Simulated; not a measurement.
# K4FAs2, revPBE: a self-consistent calculation at fixed positions

Program: an electronic-structure code (development build), plane waves with its own PAW datasets. The cell is a known structure type with other elements put in, at an estimated volume. It was generated, and needn't be a real material.

## Input

Lengths are in Å, energies in eV and positions fractional. Keys for the starting density, mixing and convergence are left out.

```yaml
crystal:
  lattice:
    - [5.636577, 0.0, 0.0]
    - [-2.818289, 4.88142, 0.0]
    - [-2.818289, 1.62714, 8.985591]
  atoms:
    - { symbol: K, position: [0.20859, 0.79141, 0.62577] }
    - { symbol: K, position: [0.79141, 0.20859, 0.37423] }
    - { symbol: K, position: [0.39171, 0.60829, 0.17513] }
    - { symbol: K, position: [0.60829, 0.39171, 0.82487] }
    - { symbol: F, position: [0.0, 0.0, 0.0] }
    - { symbol: As, position: [0.0892, 0.9108, 0.2676] }
    - { symbol: As, position: [0.9108, 0.0892, 0.7324] }
kpoints:
  mp_grid: { grid: [4, 4, 2], shift: [0.5, 0.5, 0.5] }
magnetization:
  spin_polarized: false
scf:
  occupations: { method: fermi_dirac }
  lower_state_search: "off"
hamiltonian:
  pseudopotentials: { kind: paw }
  xc: revpbe
basis:
  ecutwfc: 420
```

## Result

- Free energy: -16694.6947 eV per cell, -2384.9564 eV per atom (its zero depends on the PAW datasets)
- Energy extrapolated to zero smearing: -16694.5992 eV per cell
- Valence electrons: 73
- k-points at the start of the run: 10
- Spin: not polarised

Electrons near each atom are the smooth valence density's integral over a sphere (radii in Å: K 1.40, F 0.96, As 1.40). The spheres may overlap, only waves up to 11 Å⁻¹ are summed, and the values aren't ionic charges.

| Atom | Electrons |
|---|---|
| K 1 | 7.86 |
| K 2 | 7.86 |
| K 3 | 7.84 |
| K 4 | 7.84 |
| F 5 | 6.57 |
| As 6 | 13.82 |
| As 7 | 13.82 |

Long-wave Fourier components of the smooth valence density, as its integral over the cell times exp(-iG·r), in electrons:

| h k l | d, Å | Re | Im |
|---|---|---|---|
| 0 0 1 | 8.986 | -0.51 | 0.00 |
| 0 1 0 | 4.803 | 21.0 | 0.00 |
| 1 0 0 | 4.803 | 21.0 | 0.00 |
| 1 -1 -1 | 4.803 | 21.0 | 0.00 |
| 0 1 1 | 4.590 | 8.53 | 0.00 |
| 1 0 -1 | 4.590 | 8.53 | 0.00 |
| 1 -1 0 | 4.590 | 8.53 | 0.00 |
| 0 0 2 | 4.493 | -26.3 | 0.00 |
| 1 0 1 | 3.953 | -13.6 | 0.00 |
| 0 1 -1 | 3.953 | -13.6 | 0.00 |
| 1 -1 -2 | 3.953 | -13.6 | 0.00 |
| 0 1 2 | 3.619 | 7.29 | 0.00 |
| 1 0 -2 | 3.619 | 7.29 | 0.00 |
| 1 -1 1 | 3.619 | 7.29 | 0.00 |

This state isn't known to be the ground state.
